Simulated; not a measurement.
# Cu4Rb4O4, PBE +U: a self-consistent calculation at fixed positions

Program: an electronic-structure code (development build), plane waves with its own PAW datasets. The cell matches entry 1536955 of the Crystallography Open Database, at 0.984 times its volume per atom.

## Input

Lengths are in Å, energies in eV and positions fractional. Keys for the starting density, mixing and convergence are left out.

```yaml
crystal:
  lattice:
    - [-4.74557085, 4.74557085, 2.89081415]
    - [4.74557085, -4.74557085, 2.89081415]
    - [4.74557085, 4.74557085, -2.89081415]
  atoms:
    - { symbol: Cu, position: [0.1354, 0.1354, 0.2708] }
    - { symbol: Cu, position: [0.1354, 0.8646, 0.0] }
    - { symbol: Cu, position: [0.8646, 0.8646, 0.7292] }
    - { symbol: Cu, position: [0.8646, 0.1354, 0.0] }
    - { symbol: Rb, position: [0.1923, 0.5, 0.6923] }
    - { symbol: Rb, position: [0.5, 0.8077, 0.3077] }
    - { symbol: Rb, position: [0.8077, 0.5, 0.3077] }
    - { symbol: Rb, position: [0.5, 0.1923, 0.6923] }
    - { symbol: O, position: [0.0, 0.2697, 0.2697] }
    - { symbol: O, position: [0.2697, 0.0, 0.2697] }
    - { symbol: O, position: [0.0, 0.7303, 0.7303] }
    - { symbol: O, position: [0.7303, 0.0, 0.7303] }
kpoints:
  mp_grid: { grid: [4, 4, 3], shift: [0.0, 0.0, 0.0] }
magnetization:
  spin_polarized: true
scf:
  occupations: { method: fermi_dirac }
hamiltonian:
  pseudopotentials: { kind: paw }
  xc: pbe
  hubbard:
    projectors: all-electron-ortho-atomic
    sites: [{ species: Cu, l: d, u_eff: 6.87 }]
basis:
  ecutwfc: 420
```

## Result

- Free energy: -41837.5380 eV per cell, -3486.4615 eV per atom (its zero depends on the PAW datasets)
- Energy extrapolated to zero smearing: -41837.5380 eV per cell
- Valence electrons: 136
- k-points at the start of the run: 17
- Spin: collinear, with every site's spin moment under 0.01 μB

Electrons near each atom are the smooth valence density's integral over a sphere (radii in Å: Cu 1.40, Rb 1.40, O 0.95). The spheres may overlap, only waves up to 11 Å⁻¹ are summed, and the values aren't ionic charges.

| Atom | Electrons |
|---|---|
| Cu 1 | 19.31 |
| Cu 2 | 19.31 |
| Cu 3 | 19.31 |
| Cu 4 | 19.31 |
| Rb 5 | 7.47 |
| Rb 6 | 7.47 |
| Rb 7 | 7.47 |
| Rb 8 | 7.47 |
| O 9 | 5.67 |
| O 10 | 5.67 |
| O 11 | 5.67 |
| O 12 | 5.67 |

Long-wave Fourier components of the smooth valence density, as the integral over the cell of the density times exp(-iG·r), in electrons:

| h k l | d, Å | Re | Im |
|---|---|---|---|
| 0 0 1 | 6.711 | 17.6 | 0.00 |
| 1 -1 0 | 6.711 | 17.6 | 0.00 |
| 0 1 0 | 4.938 | 46.5 | 0.00 |
| 0 1 -1 | 4.938 | 46.5 | 0.00 |
| 1 0 0 | 4.938 | 46.5 | 0.00 |
| 1 0 -1 | 4.938 | 46.5 | 0.00 |
| 1 -1 1 | 4.746 | -5.37 | 0.00 |
| 1 -1 -1 | 4.746 | -5.37 | 0.00 |
| 0 1 1 | 3.421 | -5.22 | 0.00 |
| 0 1 -2 | 3.421 | -5.22 | 0.00 |
| 1 0 1 | 3.421 | -5.22 | 0.00 |
| 1 0 -2 | 3.421 | -5.22 | 0.00 |
| 1 -2 0 | 3.421 | -5.22 | 0.00 |
| 1 -2 1 | 3.421 | -5.22 | 0.00 |

This state isn't known to be the ground state.
